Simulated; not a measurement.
# PdCu2Na2O6, a composed functional +U: a self-consistent calculation at fixed positions

Program: an electronic-structure code (development build), plane waves with its own PAW datasets. The cell is a slab in vacuum. It was generated, and needn't be a real material.

## Input

Lengths are in Å, energies in eV and positions fractional. Keys for the starting density, mixing and convergence are left out.

```yaml
crystal:
  lattice:
    - [5.082075, 0.0, 0.0]
    - [-2.076535, -4.546127, 0.0]
    - [0.0, 0.0, 20.77581446]
  atoms:
    - { symbol: Pd, position: [0.234648, 0.249615, 0.54067325], spin: 1.0 }
    - { symbol: Cu, position: [0.560271, 0.901677, 0.53691774], spin: 1.0 }
    - { symbol: Cu, position: [0.914881, 0.589915, 0.53861857], spin: 1.0 }
    - { symbol: Na, position: [0.883194, 0.251009, 0.41205573], spin: 0.0 }
    - { symbol: Na, position: [0.262228, 0.889492, 0.40912957], spin: 0.0 }
    - { symbol: O, position: [0.186158, 0.528945, 0.48110519], spin: 0.0 }
    - { symbol: O, position: [0.968774, 0.307429, 0.58989399], spin: 0.0 }
    - { symbol: O, position: [0.289925, 0.971065, 0.59087043], spin: 0.0 }
    - { symbol: O, position: [0.523064, 0.205942, 0.48006592], spin: 0.0 }
    - { symbol: O, position: [0.954313, 0.94521, 0.49126326], spin: 0.0 }
    - { symbol: O, position: [0.535217, 0.552265, 0.57787684], spin: 0.0 }
kpoints:
  mp_grid: { grid: [4, 4, 1], shift: [0.5, 0.5, 0.0] }
magnetization:
  spin_polarized: true
scf:
  occupations: { method: fermi_dirac }
hamiltonian:
  pseudopotentials: { kind: paw }
  xc: { exchange: r2scan, correlation: pbe }
  hubbard:
    projectors: atomic
    sites:
      - { species: Cu, l: d, u_eff: 4.12 }
      - { species: Pd, l: d, u_eff: 1.86 }
efield:
  axis: 3
  dipole_correction: true
basis:
  ecutwfc: 500
```

## Result

- Free energy: -26621.7260 eV per cell, -2420.1569 eV per atom (its zero depends on the PAW datasets)
- Energy extrapolated to zero smearing: -26621.6643 eV per cell
- Valence electrons: 110
- k-points at the start of the run: 8
- Spin: collinear
- Total spin moment of the cell: about 4.0 μB

Electrons near each atom are the smooth valence density's integral over a sphere (radii in Å: Pd 1.40, Cu 1.40, Na 1.40, O 0.95). The spheres may overlap, only waves up to 11 Å⁻¹ are summed, and the values aren't ionic charges. The spin moments are the program's own, from other spheres that don't overlap.

| Atom | Electrons | Spin moment, μB |
|---|---|---|
| Pd 1 | 18.91 | 0.20 |
| Cu 2 | 18.98 | 0.66 |
| Cu 3 | 19.09 | 0.72 |
| Na 4 | 8.46 | 0.00 |
| Na 5 | 8.44 | 0.00 |
| O 6 | 5.72 | 0.16 |
| O 7 | 5.60 | 0.61 |
| O 8 | 5.57 | 0.64 |
| O 9 | 5.68 | 0.14 |
| O 10 | 5.74 | 0.10 |
| O 11 | 5.74 | 0.18 |

Long-wave Fourier components of the smooth valence density, as its integral over the cell times exp(-iG·r), in electrons:

| h k l | d, Å | Re | Im |
|---|---|---|---|
| 0 0 1 | 20.776 | -102 | 11.5 |
| 0 0 2 | 10.388 | 80.8 | -21.9 |
| 0 0 3 | 6.925 | -52.6 | 29.9 |
| 0 0 4 | 5.194 | 24.4 | -34.8 |
| 1 0 0 | 4.623 | 5.82 | -7.88 |
| 0 1 0 | 4.546 | 4.78 | -3.34 |
| 1 0 1 | 4.512 | -5.05 | 4.12 |
| 1 0 -1 | 4.512 | -5.04 | 9.37 |
| 0 1 1 | 4.441 | -5.19 | -1.19 |
| 0 1 -1 | 4.441 | -2.78 | 6.22 |
| 1 -1 0 | 4.239 | -12.0 | 0.17 |
| 1 0 2 | 4.223 | 3.22 | 0.75 |
| 1 0 -2 | 4.223 | 2.80 | -8.30 |
| 0 1 2 | 4.165 | 4.50 | 6.00 |

This state isn't known to be the ground state.
